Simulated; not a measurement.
# Fe4C4O12, PBE +U: a self-consistent calculation at fixed positions

Program: an electronic-structure code (development build), plane waves with its own PAW datasets. The cell matches entry 9014204 of the Crystallography Open Database, at 0.988 times its volume per atom.

## Input

Lengths are in Å, energies in eV and positions fractional. Keys for the starting density, mixing and convergence are left out.

```yaml
crystal:
  lattice:
    - [0.0, 2.50574506, 8.37871513]
    - [-2.17003239, -1.25286257, 8.37871513]
    - [2.17003239, -1.25286257, 8.37871513]
  atoms:
    - { symbol: Fe, position: [0.0, 0.0, 0.0] }
    - { symbol: Fe, position: [0.5, 0.5, 0.5] }
    - { symbol: Fe, position: [0.25, 0.25, 0.25] }
    - { symbol: Fe, position: [0.75, 0.75, 0.75] }
    - { symbol: C, position: [0.125, 0.125, 0.125] }
    - { symbol: C, position: [0.625, 0.625, 0.625] }
    - { symbol: C, position: [0.375, 0.375, 0.375] }
    - { symbol: C, position: [0.875, 0.875, 0.875] }
    - { symbol: O, position: [0.125, 0.8349, 0.4151] }
    - { symbol: O, position: [0.625, 0.3349, 0.9151] }
    - { symbol: O, position: [0.4151, 0.125, 0.8349] }
    - { symbol: O, position: [0.9151, 0.625, 0.3349] }
    - { symbol: O, position: [0.3349, 0.9151, 0.625] }
    - { symbol: O, position: [0.8349, 0.4151, 0.125] }
    - { symbol: O, position: [0.375, 0.6651, 0.0849] }
    - { symbol: O, position: [0.875, 0.1651, 0.5849] }
    - { symbol: O, position: [0.0849, 0.375, 0.6651] }
    - { symbol: O, position: [0.5849, 0.875, 0.1651] }
    - { symbol: O, position: [0.1651, 0.5849, 0.875] }
    - { symbol: O, position: [0.6651, 0.0849, 0.375] }
kpoints:
  mp_grid: { grid: [5, 5, 5], shift: [0.5, 0.5, 0.5] }
magnetization:
  spin_polarized: true
scf:
  occupations: { method: fermi_dirac }
hamiltonian:
  pseudopotentials: { kind: paw }
  xc: pbe
  hubbard:
    projectors: all-electron-ortho-atomic
    sites: [{ species: Fe, l: d, u_eff: 2.86 }]
basis:
  ecutwfc: 420
```

## Result

- Free energy: -25715.9878 eV per cell, -1285.7994 eV per atom (its zero depends on the PAW datasets)
- Energy extrapolated to zero smearing: -25715.9878 eV per cell
- Valence electrons: 152
- k-points at the start of the run: 19
- Spin: collinear, with every site's spin moment under 0.01 μB

Electrons near each atom are the smooth valence density's integral over a sphere (radii in Å: Fe 1.40, C 1.06, O 0.95). The spheres may overlap, only waves up to 11 Å⁻¹ are summed, and the values aren't ionic charges.

| Atom | Electrons |
|---|---|
| Fe 1 | 17.59 |
| Fe 2 | 17.59 |
| Fe 3 | 17.59 |
| Fe 4 | 17.59 |
| C 5 | 6.35 |
| C 6 | 6.35 |
| C 7 | 6.35 |
| C 8 | 6.35 |
| O 9 | 6.16 |
| O 10 | 6.16 |
| O 11 | 6.16 |
| O 12 | 6.16 |
| O 13 | 6.16 |
| O 14 | 6.16 |
| O 15 | 6.16 |
| O 16 | 6.16 |
| O 17 | 6.16 |
| O 18 | 6.16 |
| O 19 | 6.16 |
| O 20 | 6.16 |

Long-wave Fourier components of the smooth valence density, as its integral over the cell times exp(-iG·r), in electrons:

| h k l | d, Å | Re | Im |
|---|---|---|---|
| 1 2 1 | 3.226 | 29.5 | 0.00 |
| 1 1 2 | 3.226 | 29.5 | 0.00 |
| 2 1 1 | 3.226 | 29.5 | 0.00 |
| 3 3 2 | 2.411 | 53.5 | 0.00 |
| 2 3 3 | 2.411 | 53.5 | 0.00 |
| 3 2 3 | 2.411 | 53.5 | 0.00 |
| 0 1 -1 | 2.170 | 23.2 | 0.00 |
| 1 0 -1 | 2.170 | 23.2 | 0.00 |
| 1 -1 0 | 2.170 | 23.2 | 0.00 |
| 4 4 4 | 2.095 | -8.39 | 0.00 |
| 2 1 3 | 1.927 | -28.0 | 0.00 |
| 2 3 1 | 1.927 | 28.0 | 0.00 |
| 3 1 2 | 1.927 | 28.0 | 0.00 |
| 1 2 3 | 1.927 | 28.0 | 0.00 |

This state isn't known to be the ground state.
